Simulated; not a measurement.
# BeB4, HSE06: a self-consistent calculation at fixed positions

Program: an electronic-structure code (development build), plane waves with its own PAW datasets. The cell is a known structure type with other elements put in, then strained and with its atoms displaced. It was generated, and needn't be a real material.

## Input

Lengths are in Å, energies in eV and positions fractional. Keys for the starting density, mixing and convergence are left out.

```yaml
crystal:
  lattice:
    - [-0.022562, 0.020942, 2.8122]
    - [2.233307, -2.63035, 1.367445]
    - [2.295285, 2.664467, -1.404751]
  atoms:
    - { symbol: Be, position: [0.032076, 0.987925, 0.998781] }
    - { symbol: B, position: [0.33383, 0.854403, 0.550022] }
    - { symbol: B, position: [0.660736, 0.14208, 0.460473] }
    - { symbol: B, position: [0.679359, 0.519558, 0.855707] }
    - { symbol: B, position: [0.335484, 0.461779, 0.148723] }
kpoints:
  mp_grid: { grid: [4, 3, 3], shift: [0, 0, 0] }
magnetization:
  spin_polarized: false
scf:
  occupations: { method: fermi_dirac, width: 0.029 }
hamiltonian:
  pseudopotentials: { kind: paw }
  xc: hse06
basis:
  ecutwfc: 420
```

## Result

The hybrid ran on the mesh above. Its free energy and density were then corrected to a 7×5×5 mesh, by adding the change that a PBE run showed between the two meshes.

- Free energy: -715.1255 eV per cell, -143.0251 eV per atom (its zero depends on the PAW datasets)
- Valence electrons: 14
- k-points at the start of the run: 19
- Spin: not polarised

Electrons near each atom are the smooth valence density's integral over a sphere (radii in Å: Be 1.31, B 1.15). The spheres may overlap, only waves up to 11 Å⁻¹ are summed, and the values aren't ionic charges.

| Atom | Electrons |
|---|---|
| Be 1 | 2.90 |
| B 2 | 3.40 |
| B 3 | 3.46 |
| B 4 | 3.46 |
| B 5 | 3.45 |

Long-wave Fourier components of the smooth valence density, as its integral over the cell times exp(-iG·r), in electrons:

| h k l | d, Å | Re | Im |
|---|---|---|---|
| 0 0 1 | 3.473 | -0.38 | 0.09 |
| 0 1 0 | 3.421 | -0.43 | -0.12 |
| 0 1 -1 | 2.657 | -1.51 | -0.07 |
| 1 0 0 | 2.501 | -1.69 | -0.05 |
| 1 1 -1 | 2.470 | -2.04 | -0.18 |
| 1 0 -1 | 2.406 | 1.52 | -0.08 |
| 1 1 0 | 2.371 | 1.42 | -0.02 |
| 0 1 1 | 2.264 | -2.43 | 0.00 |
| 1 -1 0 | 1.788 | -0.29 | -0.06 |
| 1 0 1 | 1.788 | -0.21 | 0.02 |
| 1 1 -2 | 1.779 | -0.20 | 0.02 |
| 1 2 -1 | 1.751 | -0.24 | -0.01 |
| 0 0 2 | 1.736 | 0.21 | -0.03 |
| 0 2 0 | 1.711 | 0.22 | 0.05 |

This state isn't known to be the ground state.
